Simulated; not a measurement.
# CuMgC2O6, PBE: a self-consistent calculation at fixed positions

Program: an electronic-structure code (development build), plane waves with its own PAW datasets. The cell is a known structure type with other elements put in, at an estimated volume. It was generated, and needn't be a real material.

## Input

Lengths are in Å, energies in eV and positions fractional. Keys for the starting density, mixing and convergence are left out.

```yaml
crystal:
  lattice:
    - [2.277135, 3.944111, 0.0]
    - [-2.277135, 3.944111, 0.0]
    - [0.0, -2.629407, 4.970581]
  atoms:
    - { symbol: Cu, position: [0.0, 0.0, 0.0] }
    - { symbol: Mg, position: [0.5, 0.5, 0.5] }
    - { symbol: C, position: [0.2435, 0.2435, 0.7305] }
    - { symbol: C, position: [0.7565, 0.7565, 0.2695] }
    - { symbol: O, position: [0.7618, 0.7662, 0.8367] }
    - { symbol: O, position: [0.3087, 0.7618, 0.8367] }
    - { symbol: O, position: [0.7662, 0.3087, 0.8367] }
    - { symbol: O, position: [0.2382, 0.2338, 0.1633] }
    - { symbol: O, position: [0.6913, 0.2382, 0.1633] }
    - { symbol: O, position: [0.2338, 0.6913, 0.1633] }
kpoints:
  mp_grid: { grid: [5, 5, 4], shift: [0.0, 0.0, 0.5] }
magnetization:
  spin_polarized: true
  magnetic_field: -38.68
scf:
  occupations: { method: fermi_dirac }
hamiltonian:
  pseudopotentials: { kind: paw }
  xc: pbe
basis:
  ecutwfc: 420
```

## Result

- Free energy: -12422.9439 eV per cell, -1242.2944 eV per atom (its zero depends on the PAW datasets)
- Energy extrapolated to zero smearing: -12422.8518 eV per cell
- Valence electrons: 73
- k-points at the start of the run: 50
- Spin: collinear
- Total spin moment of the cell: about -0.1 μB

Electrons near each atom are the smooth valence density's integral over a sphere (radii in Å: Cu 1.40, Mg 1.40, C 1.06, O 0.95). The spheres may overlap, only waves up to 11 Å⁻¹ are summed, and the values aren't ionic charges. The spin moments are the program's own, from other spheres that don't overlap.

| Atom | Electrons | Spin moment, μB |
|---|---|---|
| Cu 1 | 24.03 | 0.00 |
| Mg 2 | 9.68 | 0.00 |
| C 3 | 2.86 | 0.01 |
| C 4 | 2.86 | 0.01 |
| O 5 | 5.65 | -0.01 |
| O 6 | 5.65 | -0.01 |
| O 7 | 5.65 | -0.01 |
| O 8 | 5.65 | -0.01 |
| O 9 | 5.65 | -0.01 |
| O 10 | 5.65 | -0.01 |

Long-wave Fourier components of the smooth valence density, as its integral over the cell times exp(-iG·r), in electrons:

| h k l | d, Å | Re | Im |
|---|---|---|---|
| 0 0 1 | 4.971 | 24.2 | 0.00 |
| 0 1 0 | 3.813 | 6.25 | 0.00 |
| 1 1 -1 | 3.813 | 6.25 | 0.00 |
| 1 0 0 | 3.813 | 6.25 | 0.00 |
| 0 1 -1 | 3.486 | 25.6 | 0.00 |
| 1 1 0 | 3.486 | 25.6 | 0.00 |
| 1 0 -1 | 3.486 | 25.6 | 0.00 |
| 0 1 1 | 2.709 | 15.6 | 0.00 |
| 1 0 1 | 2.709 | 15.6 | 0.00 |
| 1 1 -2 | 2.709 | 15.6 | 0.00 |
| 0 0 2 | 2.485 | 5.70 | 0.00 |
| 0 1 -2 | 2.379 | 14.3 | 0.00 |
| 1 1 1 | 2.379 | 14.3 | 0.00 |
| 1 0 -2 | 2.379 | 14.3 | 0.00 |

This state isn't known to be the ground state.
